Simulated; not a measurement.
# PuS, r2SCAN0: a self-consistent calculation at fixed positions

Program: an electronic-structure code (development build), plane waves with its own PAW datasets. The cell matches entry 1522302 of the Crystallography Open Database, at 1.013 times its volume per atom.

## Input

Lengths are in Å, energies in eV and positions fractional. Keys for the starting density, mixing and convergence are left out.

```yaml
crystal:
  lattice:
    - [0.0, 2.782742, 2.782742]
    - [2.782742, 0.0, 2.782742]
    - [2.782742, 2.782742, 0.0]
  atoms:
    - { symbol: Pu, position: [0.0, 0.0, 0.0] }
    - { symbol: S, position: [0.5, 0.5, 0.5] }
kpoints:
  mp_grid: { grid: [3, 3, 3], shift: [0, 0, 0] }
magnetization:
  spin_polarized: false
scf:
  occupations: { method: fermi_dirac }
hamiltonian:
  pseudopotentials: { kind: paw }
  xc: r2scan0
basis:
  ecutwfc: 500
```

## Result

The hybrid ran on the mesh above. Its free energy and density were then corrected to a 6×6×6 mesh, by adding the change that an r2SCAN run showed between the two meshes.

- Free energy: -15978.2703 eV per cell, -7989.1351 eV per atom (its zero depends on the PAW datasets)
- Valence electrons: 22
- Spin: not polarised

Electrons near each atom are the smooth valence density's integral over a sphere (radii in Å: Pu 1.40, S 1.32). The spheres may overlap, only waves up to 11 Å⁻¹ are summed, and the values aren't ionic charges.

| Atom | Electrons |
|---|---|
| Pu 1 | 13.31 |
| S 2 | 5.61 |

Long-wave Fourier components of the smooth valence density, as the integral over the cell of the density times exp(-iG·r), in electrons:

| h k l | d, Å | Re | Im |
|---|---|---|---|
| 0 0 1 | 3.213 | 5.14 | 0.00 |
| 0 1 0 | 3.213 | 5.13 | 0.00 |
| 1 0 0 | 3.213 | 5.14 | 0.00 |
| 1 1 1 | 3.213 | 5.13 | 0.00 |
| 0 1 1 | 2.783 | 9.01 | 0.00 |
| 1 0 1 | 2.783 | 9.02 | 0.00 |
| 1 1 0 | 2.783 | 9.04 | 0.00 |
| 0 1 -1 | 1.968 | 4.12 | 0.00 |
| 1 0 -1 | 1.968 | 4.09 | 0.00 |
| 1 1 2 | 1.968 | 4.05 | 0.00 |
| 1 2 1 | 1.968 | 4.06 | 0.00 |
| 1 -1 0 | 1.968 | 4.05 | 0.00 |
| 2 1 1 | 1.968 | 4.12 | 0.00 |
| 0 1 2 | 1.678 | 1.83 | 0.00 |

This state isn't known to be the ground state.
